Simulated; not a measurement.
# F12Cd2Pd2, a composed functional: a self-consistent calculation at fixed positions

Program: an electronic-structure code (development build), plane waves with its own PAW datasets. The cell is a slab in vacuum. It was generated, and needn't be a real material.

## Input

Lengths are in Å, energies in eV and positions fractional. Keys for the starting density, mixing and convergence are left out.

```yaml
crystal:
  lattice:
    - [5.10092, 0.0, 0.0]
    - [2.498171, 12.372942, 0.0]
    - [0.0, 0.0, 20.3172147]
  atoms:
    - { symbol: F, position: [0.738632, 0.390155, 0.46861331] }
    - { symbol: F, position: [0.011534, 0.760851, 0.56523744] }
    - { symbol: F, position: [0.162637, 0.439291, 0.42044301] }
    - { symbol: F, position: [0.505013, 0.830053, 0.5033127] }
    - { symbol: F, position: [0.931073, 0.917743, 0.44078142] }
    - { symbol: F, position: [0.258475, 0.316079, 0.54031788] }
    - { symbol: F, position: [0.670674, 0.153668, 0.46344698] }
    - { symbol: F, position: [0.974748, 0.533421, 0.5476437] }
    - { symbol: F, position: [0.90872, 0.672477, 0.44348207] }
    - { symbol: F, position: [0.256818, 0.066194, 0.53011469] }
    - { symbol: F, position: [0.458631, 0.611123, 0.48884427] }
    - { symbol: F, position: [0.762619, 0.016566, 0.58163557] }
    - { symbol: Cd, position: [0.229815, 0.747438, 0.46369879] }
    - { symbol: Cd, position: [0.564411, 0.128244, 0.55631661] }
    - { symbol: Pd, position: [0.054849, 0.088324, 0.41836443] }
    - { symbol: Pd, position: [0.375658, 0.427284, 0.51193124] }
kpoints:
  mp_grid: { grid: [4, 2, 1], shift: [0.0, 0.0, 0.0] }
magnetization:
  spin_polarized: false
scf:
  occupations: { method: fermi_dirac }
  lower_state_search: "off"
hamiltonian:
  pseudopotentials: { kind: paw }
  xc:
    exchange: { pbe: { weight: 1.0, kappa: 1.17, mu: 0.2068 } }
    correlation: pbe
efield:
  axis: 3
  dipole_correction: true
  amplitude: -0.228
basis:
  ecutwfc: 420
```

## Result

- Free energy: -40110.0438 eV per cell, -2506.8777 eV per atom (its zero depends on the PAW datasets)
- Energy extrapolated to zero smearing: -40109.6178 eV per cell
- Valence electrons: 160
- k-points at the start of the run: 6
- Spin: not polarised

Electrons near each atom are the smooth valence density's integral over a sphere (radii in Å: F 0.96, Cd 1.40, Pd 1.40). The spheres may overlap, only waves up to 11 Å⁻¹ are summed, and the values aren't ionic charges.

| Atom | Electrons |
|---|---|
| F 1 | 6.54 |
| F 2 | 6.43 |
| F 3 | 6.47 |
| F 4 | 6.51 |
| F 5 | 6.52 |
| F 6 | 6.76 |
| F 7 | 6.67 |
| F 8 | 6.45 |
| F 9 | 6.51 |
| F 10 | 6.64 |
| F 11 | 6.62 |
| F 12 | 6.89 |
| Cd 13 | 18.77 |
| Cd 14 | 19.85 |
| Pd 15 | 16.61 |
| Pd 16 | 17.34 |

Long-wave Fourier components of the smooth valence density, as its integral over the cell times exp(-iG·r), in electrons:

| h k l | d, Å | Re | Im |
|---|---|---|---|
| 0 0 1 | 20.317 | -150 | -5.14 |
| 0 1 0 | 12.373 | 9.28 | -5.17 |
| 0 1 1 | 10.568 | -2.07 | 5.19 |
| 0 1 -1 | 10.568 | -11.0 | 2.77 |
| 0 0 2 | 10.159 | 124 | 8.57 |
| 0 1 2 | 7.851 | -10.0 | -3.20 |
| 0 1 -2 | 7.851 | 8.58 | 1.47 |
| 0 0 3 | 6.772 | -87.0 | -9.26 |
| 0 2 0 | 6.186 | 5.44 | -18.9 |
| 0 1 3 | 5.941 | 24.8 | 0.17 |
| 0 1 -3 | 5.941 | -4.24 | -6.31 |
| 0 2 1 | 5.918 | -3.21 | 17.3 |
| 0 2 -1 | 5.918 | -4.58 | 15.3 |
| 0 2 2 | 5.284 | -1.82 | -12.0 |

This state isn't known to be the ground state.
